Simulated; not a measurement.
# Gd2Cs2Cd2Se6, PBE: a self-consistent calculation at fixed positions

Program: an electronic-structure code (development build), plane waves with its own PAW datasets. The cell is a crystal's, with a point defect. It was generated, and needn't be a real material.

## Input

Lengths are in Å, energies in eV and positions fractional. Keys for the starting density, mixing and convergence are left out.

```yaml
crystal:
  lattice:
    - [4.397147, 0.114487, -0.066828]
    - [1.986745, -8.060411, -0.064004]
    - [0.174236, -0.043106, -11.096505]
  atoms:
    - { symbol: Gd, position: [0.994701, 0.998351, 0.99616] }
    - { symbol: Cs, position: [0.005719, 0.993329, 0.498407] }
    - { symbol: Gd, position: [0.730369, 0.516866, 0.745081] }
    - { symbol: Cs, position: [0.261192, 0.484021, 0.251316] }
    - { symbol: Cd, position: [0.457271, 0.082512, 0.744993] }
    - { symbol: Cd, position: [0.54704, 0.910862, 0.253443] }
    - { symbol: Se, position: [0.37476, 0.250147, 0.952195] }
    - { symbol: Se, position: [0.627718, 0.759776, 0.454965] }
    - { symbol: Se, position: [0.6129, 0.75963, 0.044824] }
    - { symbol: Se, position: [0.382151, 0.238081, 0.542422] }
    - { symbol: Se, position: [0.077476, 0.877833, 0.742842] }
    - { symbol: Se, position: [0.928964, 0.117293, 0.251447] }
kpoints:
  mp_grid: { grid: [4, 3, 2], shift: [0.0, 0.0, 0.5] }
magnetization:
  spin_polarized: false
scf:
  occupations: { method: fermi_dirac }
  lower_state_search: "off"
hamiltonian:
  pseudopotentials: { kind: paw }
  xc: pbe
basis:
  ecutwfc: 420
```

## Result

- Free energy: -79324.3234 eV per cell, -6610.3603 eV per atom (its zero depends on the PAW datasets)
- Energy extrapolated to zero smearing: -79323.3573 eV per cell
- Valence electrons: 190
- k-points at the start of the run: 12
- Spin: not polarised

Electrons near each atom are the smooth valence density's integral over a sphere (radii in Å: Gd 1.40, Cs 1.40, Cd 1.40, Se 1.40). The spheres may overlap, only waves up to 11 Å⁻¹ are summed, and the values aren't ionic charges.

| Atom | Electrons |
|---|---|
| Gd 1 | 15.74 |
| Cs 2 | 6.88 |
| Gd 3 | 15.64 |
| Cs 4 | 6.69 |
| Cd 5 | 18.78 |
| Cd 6 | 18.80 |
| Se 7 | 14.95 |
| Se 8 | 15.00 |
| Se 9 | 15.01 |
| Se 10 | 14.94 |
| Se 11 | 15.04 |
| Se 12 | 15.03 |

Long-wave Fourier components of the smooth valence density, as its integral over the cell times exp(-iG·r), in electrons:

| h k l | d, Å | Re | Im |
|---|---|---|---|
| 0 0 1 | 11.092 | 6.21 | 9.09 |
| 0 1 0 | 8.109 | 57.5 | 2.46 |
| 0 1 1 | 6.574 | 19.3 | -8.67 |
| 0 1 -1 | 6.519 | -5.91 | 7.98 |
| 0 0 2 | 5.546 | -14.8 | -0.51 |
| 0 1 2 | 4.597 | -6.83 | -1.23 |
| 0 1 -2 | 4.559 | -8.58 | -1.29 |
| 1 0 0 | 4.295 | -29.1 | 8.12 |
| 1 1 0 | 4.184 | -25.3 | -7.54 |
| 0 2 0 | 4.055 | 0.39 | 0.87 |
| 1 0 1 | 4.044 | 20.8 | -2.04 |
| 1 0 -1 | 3.968 | -4.80 | 0.70 |
| 1 1 1 | 3.957 | 1.63 | 0.70 |
| 1 1 -1 | 3.874 | 16.9 | -0.55 |

This state isn't known to be the ground state.
